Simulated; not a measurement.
# Cu2W2O8, a composed functional: a self-consistent calculation at fixed positions

Program: an electronic-structure code (development build), plane waves with its own PAW datasets. The cell matches entry 2101692 of the Crystallography Open Database, at 0.988 times its volume per atom.

## Input

Lengths are in Å, energies in eV and positions fractional. Keys for the starting density, mixing and convergence are left out.

```yaml
crystal:
  lattice:
    - [4.69116231, 0.0, 0.0]
    - [-0.73021095, 5.77639321, 0.0]
    - [-0.21293627, 0.11404348, 4.85987175]
  atoms:
    - { symbol: Cu, position: [0.5065, 0.6608, 0.2555] }
    - { symbol: Cu, position: [0.4935, 0.3392, 0.7445] }
    - { symbol: W, position: [0.9775, 0.1729, 0.2447] }
    - { symbol: W, position: [0.0225, 0.8271, 0.7553] }
    - { symbol: O, position: [0.2635, 0.3802, 0.4015] }
    - { symbol: O, position: [0.7365, 0.6198, 0.5985] }
    - { symbol: O, position: [0.2175, 0.909, 0.4465] }
    - { symbol: O, position: [0.7825, 0.091, 0.5535] }
    - { symbol: O, position: [0.7527, 0.3567, 0.0745] }
    - { symbol: O, position: [0.2473, 0.6433, 0.9255] }
    - { symbol: O, position: [0.7845, 0.8778, 0.0729] }
    - { symbol: O, position: [0.2155, 0.1222, 0.9271] }
kpoints:
  mp_grid: { grid: [4, 3, 4], shift: [0.0, 0.5, 0.5] }
magnetization:
  spin_polarized: false
scf:
  occupations: { method: fermi_dirac, width: 0.0159 }
  lower_state_search: "off"
hamiltonian:
  pseudopotentials: { kind: paw }
  xc: { exchange: { slater: 0.43, b88: 0.57 }, correlation: pbesol }
basis:
  ecutwfc: 420
```

## Result

- Free energy: -38216.7547 eV per cell, -3184.7296 eV per atom (its zero depends on the PAW datasets)
- Energy extrapolated to zero smearing: -38216.7532 eV per cell
- Valence electrons: 114
- k-points at the start of the run: 24
- Spin: not polarised

Electrons near each atom are the smooth valence density's integral over a sphere (radii in Å: Cu 1.40, W 1.40, O 0.95). The spheres may overlap, only waves up to 11 Å⁻¹ are summed, and the values aren't ionic charges.

| Atom | Electrons |
|---|---|
| Cu 1 | 18.91 |
| Cu 2 | 18.91 |
| W 3 | 13.76 |
| W 4 | 13.76 |
| O 5 | 5.73 |
| O 6 | 5.73 |
| O 7 | 5.75 |
| O 8 | 5.75 |
| O 9 | 5.76 |
| O 10 | 5.76 |
| O 11 | 5.76 |
| O 12 | 5.76 |

Long-wave Fourier components of the smooth valence density, as its integral over the cell times exp(-iG·r), in electrons:

| h k l | d, Å | Re | Im |
|---|---|---|---|
| 0 1 0 | 5.775 | -5.61 | 0.00 |
| 0 0 1 | 4.860 | -0.17 | 0.00 |
| 1 0 0 | 4.650 | -9.49 | 0.00 |
| 1 -1 0 | 3.864 | 28.1 | 0.00 |
| 0 1 1 | 3.762 | 8.19 | 0.00 |
| 0 1 -1 | 3.676 | -8.79 | 0.00 |
| 1 0 -1 | 3.430 | -1.01 | 0.00 |
| 1 1 0 | 3.420 | 27.7 | 0.00 |
| 1 0 1 | 3.294 | 5.63 | 0.00 |
| 1 -1 -1 | 3.100 | -40.8 | 0.00 |
| 1 -1 1 | 2.954 | 34.8 | 0.00 |
| 0 2 0 | 2.887 | -17.6 | 0.00 |
| 1 1 -1 | 2.818 | 32.7 | 0.00 |
| 1 1 1 | 2.776 | -31.8 | 0.00 |

This state isn't known to be the ground state.
